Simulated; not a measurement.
# Bi2Mg2Ba, PBE: a self-consistent calculation at fixed positions

Program: an electronic-structure code (development build), plane waves with its own PAW datasets. The cell matches entry 7221204 of the Crystallography Open Database, at 0.987 times its volume per atom.

## Input

Lengths are in Å, energies in eV and positions fractional. Keys for the starting density, mixing and convergence are left out.

```yaml
crystal:
  lattice:
    - [2.419091, 4.189985, 0.0]
    - [-2.419091, 4.189985, 0.0]
    - [0.0, 0.0, 8.183099]
  atoms:
    - { symbol: Bi, position: [0.3333, 0.3334, 0.2641] }
    - { symbol: Bi, position: [0.6667, 0.6666, 0.7359] }
    - { symbol: Mg, position: [0.3333, 0.3334, 0.6274] }
    - { symbol: Mg, position: [0.6667, 0.6666, 0.3726] }
    - { symbol: Ba, position: [0.0, 0.0, 0.0] }
kpoints:
  mp_grid: { grid: [4, 4, 3], shift: [0.0, 0.0, 0.5] }
magnetization:
  spin_polarized: false
scf:
  occupations: { method: cold, width: 0.0139 }
  lower_state_search: "off"
hamiltonian:
  pseudopotentials: { kind: paw }
  xc: pbe
basis:
  ecutwfc: 420
```

## Result

- Free energy: -34593.3089 eV per cell, -6918.6618 eV per atom (its zero depends on the PAW datasets)
- Energy extrapolated to zero smearing: -34593.3089 eV per cell
- Valence electrons: 60
- k-points at the start of the run: 17
- Spin: not polarised

Electrons near each atom are the smooth valence density's integral over a sphere (radii in Å: Bi 1.40, Mg 1.40, Ba 1.40). The spheres may overlap, only waves up to 11 Å⁻¹ are summed, and the values aren't ionic charges.

| Atom | Electrons |
|---|---|
| Bi 1 | 13.04 |
| Bi 2 | 13.04 |
| Mg 3 | 8.86 |
| Mg 4 | 8.86 |
| Ba 5 | 7.37 |

Long-wave Fourier components of the smooth valence density, as its integral over the cell times exp(-iG·r), in electrons:

| h k l | d, Å | Re | Im |
|---|---|---|---|
| 0 0 1 | 8.183 | -7.06 | 0.00 |
| 0 1 0 | 4.190 | -13.2 | 0.00 |
| 1 0 0 | 4.190 | -13.2 | 0.00 |
| 1 1 0 | 4.190 | -13.2 | 0.00 |
| 0 0 2 | 4.091 | -15.8 | 0.00 |
| 0 1 1 | 3.729 | 3.70 | 0.00 |
| 0 1 -1 | 3.729 | 18.3 | 0.00 |
| 1 0 1 | 3.729 | 3.69 | 0.00 |
| 1 0 -1 | 3.729 | 18.3 | 0.00 |
| 1 1 1 | 3.729 | 18.3 | 0.00 |
| 1 1 -1 | 3.729 | 3.69 | 0.00 |
| 0 1 2 | 2.927 | 1.31 | 0.00 |
| 0 1 -2 | 2.927 | 20.8 | 0.00 |
| 1 0 2 | 2.927 | 1.29 | 0.00 |

This state isn't known to be the ground state.
